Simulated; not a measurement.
# Sr6S8Li2, a composed functional: a self-consistent calculation at fixed positions

Program: an electronic-structure code (development build), plane waves with its own PAW datasets. The cell is disordered. It was generated, and needn't be a real material.

## Input

Lengths are in Å, energies in eV and positions fractional. Keys for the starting density, mixing and convergence are left out.

```yaml
crystal:
  lattice:
    - [8.34579, -0.984299, -0.908598]
    - [0.298628, 7.77296, 0.456709]
    - [-1.165737, -1.34975, 6.385424]
  atoms:
    - { symbol: Sr, position: [0.907285, 0.48831, 0.837195] }
    - { symbol: Sr, position: [0.440227, 0.268956, 0.129187] }
    - { symbol: Sr, position: [0.770329, 0.615097, 0.317209] }
    - { symbol: Sr, position: [0.236419, 0.789529, 0.863642] }
    - { symbol: S, position: [0.457335, 0.213384, 0.571967] }
    - { symbol: S, position: [0.078661, 0.216457, 0.055735] }
    - { symbol: S, position: [0.556062, 0.514909, 0.830426] }
    - { symbol: S, position: [0.172207, 0.293037, 0.604675] }
    - { symbol: Sr, position: [0.196322, 0.908096, 0.374425] }
    - { symbol: Sr, position: [0.890655, 0.039125, 0.620816] }
    - { symbol: S, position: [0.685824, 0.197752, 0.886797] }
    - { symbol: S, position: [0.575125, 0.941344, 0.986144] }
    - { symbol: S, position: [0.809852, 0.236816, 0.266809] }
    - { symbol: S, position: [0.546318, 0.860795, 0.445152] }
    - { symbol: Li, position: [0.877106, 0.955008, 0.061254] }
    - { symbol: Li, position: [0.117953, 0.497722, 0.329498] }
kpoints:
  mp_grid: { grid: [3, 3, 3], shift: [0.0, 0.0, 0.0] }
magnetization:
  spin_polarized: false
scf:
  occupations: { method: fermi_dirac }
  lower_state_search: "off"
hamiltonian:
  pseudopotentials: { kind: paw }
  xc: { exchange: { rpw86: 0.56, b88: 0.44 }, correlation: vwn5 }
basis:
  ecutwfc: 420
```

## Result

- Free energy: -29540.8000 eV per cell, -1846.3000 eV per atom (its zero depends on the PAW datasets)
- Energy extrapolated to zero smearing: -29540.6868 eV per cell
- Valence electrons: 114
- k-points at the start of the run: 14
- Spin: not polarised

Electrons near each atom are the smooth valence density's integral over a sphere (radii in Å: Sr 1.40, S 1.32, Li 1.40). The spheres may overlap, only waves up to 11 Å⁻¹ are summed, and the values aren't ionic charges.

| Atom | Electrons |
|---|---|
| Sr 1 | 8.08 |
| Sr 2 | 8.05 |
| Sr 3 | 8.07 |
| Sr 4 | 8.05 |
| S 5 | 5.20 |
| S 6 | 5.39 |
| S 7 | 5.21 |
| S 8 | 5.26 |
| Sr 9 | 8.10 |
| Sr 10 | 8.12 |
| S 11 | 5.36 |
| S 12 | 5.28 |
| S 13 | 5.36 |
| S 14 | 5.25 |
| Li 15 | 2.72 |
| Li 16 | 2.58 |

Long-wave Fourier components of the smooth valence density, as its integral over the cell times exp(-iG·r), in electrons:

| h k l | d, Å | Re | Im |
|---|---|---|---|
| 1 0 0 | 8.108 | 1.37 | 6.06 |
| 0 1 0 | 7.635 | 7.70 | -11.4 |
| 0 0 1 | 6.307 | 3.44 | 1.38 |
| 1 -1 0 | 5.956 | -5.59 | -6.69 |
| 1 0 -1 | 5.796 | -4.78 | 0.90 |
| 0 1 -1 | 5.364 | -6.58 | -2.22 |
| 1 1 0 | 5.231 | 1.02 | -5.05 |
| 1 1 -1 | 4.791 | 5.99 | -4.33 |
| 0 1 1 | 4.480 | -4.95 | -6.32 |
| 1 -1 -1 | 4.460 | -1.13 | 3.39 |
| 1 0 1 | 4.431 | -2.95 | 4.63 |
| 1 -1 1 | 4.212 | -13.0 | -5.34 |
| 2 0 0 | 4.054 | -1.38 | -0.44 |
| 2 0 -1 | 3.928 | 6.29 | -6.91 |

This state isn't known to be the ground state.
